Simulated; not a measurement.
# F4Cs2Cd, r2SCAN: a self-consistent calculation at fixed positions

Program: an electronic-structure code (development build), plane waves with its own PAW datasets. The cell is a known structure type with other elements put in, at an estimated volume. It was generated, and needn't be a real material.

## Input

Lengths are in Å, energies in eV and positions fractional. Keys for the starting density, mixing and convergence are left out.

```yaml
crystal:
  lattice:
    - [0.0, 4.63989, 0.0]
    - [4.63989, 0.0, 0.0]
    - [2.319945, 2.319945, -7.187222]
  atoms:
    - { symbol: F, position: [0.15, 0.15, 0.7] }
    - { symbol: F, position: [0.85, 0.85, 0.3] }
    - { symbol: Cs, position: [0.36, 0.36, 0.28] }
    - { symbol: Cs, position: [0.64, 0.64, 0.72] }
    - { symbol: F, position: [0.5, 0.0, 0.0] }
    - { symbol: F, position: [0.0, 0.5, 0.0] }
    - { symbol: Cd, position: [0.0, 0.0, 0.0] }
kpoints:
  mp_grid: { grid: [4, 4, 3], shift: [0.0, 0.0, 0.5] }
magnetization:
  spin_polarized: false
scf:
  occupations: { method: gaussian, width: 0.0134 }
  lower_state_search: "off"
hamiltonian:
  pseudopotentials: { kind: paw }
  xc: r2scan
basis:
  ecutwfc: 500
```

## Result

- Free energy: -22886.8442 eV per cell, -3269.5492 eV per atom (its zero depends on the PAW datasets)
- Energy extrapolated to zero smearing: -22886.8442 eV per cell
- Valence electrons: 66
- k-points at the start of the run: 17
- Spin: not polarised

Electrons near each atom are the smooth valence density's integral over a sphere (radii in Å: F 0.96, Cs 1.40, Cd 1.40). The spheres may overlap, only waves up to 11 Å⁻¹ are summed, and the values aren't ionic charges.

| Atom | Electrons |
|---|---|
| F 1 | 6.70 |
| F 2 | 6.70 |
| Cs 3 | 6.69 |
| Cs 4 | 6.69 |
| F 5 | 6.71 |
| F 6 | 6.71 |
| Cd 7 | 18.61 |

Long-wave Fourier components of the smooth valence density, as its integral over the cell times exp(-iG·r), in electrons:

| h k l | d, Å | Re | Im |
|---|---|---|---|
| 0 0 1 | 7.187 | 25.0 | 0.00 |
| 0 1 0 | 4.416 | 17.1 | 0.00 |
| 0 1 1 | 4.416 | 17.1 | 0.00 |
| 1 0 0 | 4.416 | 17.1 | 0.00 |
| 1 0 1 | 4.416 | 17.1 | 0.00 |
| 0 0 2 | 3.594 | 9.47 | 0.00 |
| 0 1 2 | 3.333 | 9.49 | 0.00 |
| 0 1 -1 | 3.333 | 9.49 | 0.00 |
| 1 0 2 | 3.333 | 9.49 | 0.00 |
| 1 0 -1 | 3.333 | 9.49 | 0.00 |
| 1 1 1 | 3.281 | 21.3 | 0.00 |
| 1 -1 0 | 3.281 | 21.3 | 0.00 |
| 1 1 0 | 2.985 | -2.28 | 0.00 |
| 1 1 2 | 2.985 | -2.28 | 0.00 |

This state isn't known to be the ground state.
